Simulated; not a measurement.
# Sb4Er2, PBE: a self-consistent calculation at fixed positions

Program: an electronic-structure code (development build), plane waves with its own PAW datasets. The cell is a known structure type with other elements put in, at an estimated volume. It was generated, and needn't be a real material.

## Input

Lengths are in Å, energies in eV and positions fractional. Keys for the starting density, mixing and convergence are left out.

```yaml
crystal:
  lattice:
    - [4.37443, 0.0, 0.0]
    - [2.187215, -8.643692, 0.0]
    - [0.0, 0.0, -4.341298]
  atoms:
    - { symbol: Sb, position: [0.75, 0.5, 0.75] }
    - { symbol: Sb, position: [0.25, 0.5, 0.25] }
    - { symbol: Er, position: [0.106, 0.788, 0.75] }
    - { symbol: Er, position: [0.894, 0.212, 0.25] }
    - { symbol: Sb, position: [0.441, 0.118, 0.75] }
    - { symbol: Sb, position: [0.559, 0.882, 0.25] }
kpoints:
  mp_grid: { grid: [4, 2, 4], shift: [0.5, 0.5, 0.0] }
magnetization:
  spin_polarized: false
scf:
  occupations: { method: fermi_dirac, width: 0.1377 }
  lower_state_search: "off"
hamiltonian:
  pseudopotentials: { kind: paw }
  xc: pbe
basis:
  ecutwfc: 420
```

## Result

- Free energy: -50114.8519 eV per cell, -8352.4753 eV per atom (its zero depends on the PAW datasets)
- Energy extrapolated to zero smearing: -50114.0449 eV per cell
- Valence electrons: 104
- k-points at the start of the run: 12
- Spin: not polarised

Electrons near each atom are the smooth valence density's integral over a sphere (radii in Å: Sb 1.40, Er 1.40). The spheres may overlap, only waves up to 11 Å⁻¹ are summed, and the values aren't ionic charges.

| Atom | Electrons |
|---|---|
| Sb 1 | 13.10 |
| Sb 2 | 13.10 |
| Er 3 | 19.99 |
| Er 4 | 19.99 |
| Sb 5 | 13.14 |
| Sb 6 | 13.14 |

Long-wave Fourier components of the smooth valence density, as the integral over the cell of the density times exp(-iG·r), in electrons:

| h k l | d, Å | Re | Im |
|---|---|---|---|
| 0 1 0 | 8.644 | 2.45 | 0.00 |
| 0 2 0 | 4.322 | -6.64 | 0.00 |
| 1 0 0 | 4.241 | 6.49 | 0.00 |
| 1 1 0 | 4.241 | 6.50 | 0.00 |
| 0 1 1 | 3.880 | -18.0 | 0.00 |
| 0 1 -1 | 3.880 | 18.0 | 0.00 |
| 1 2 0 | 3.484 | -21.9 | 0.00 |
| 1 -1 0 | 3.484 | -21.9 | 0.00 |
| 0 2 1 | 3.063 | 4.56 | 0.00 |
| 0 2 -1 | 3.063 | -4.56 | 0.00 |
| 1 0 1 | 3.034 | 6.59 | 0.00 |
| 1 0 -1 | 3.034 | -6.59 | 0.00 |
| 1 1 1 | 3.034 | -6.59 | 0.00 |
| 1 1 -1 | 3.034 | 6.59 | 0.00 |

This state isn't known to be the ground state. Spin polarisation was switched off, and a magnetic state may lie much lower.
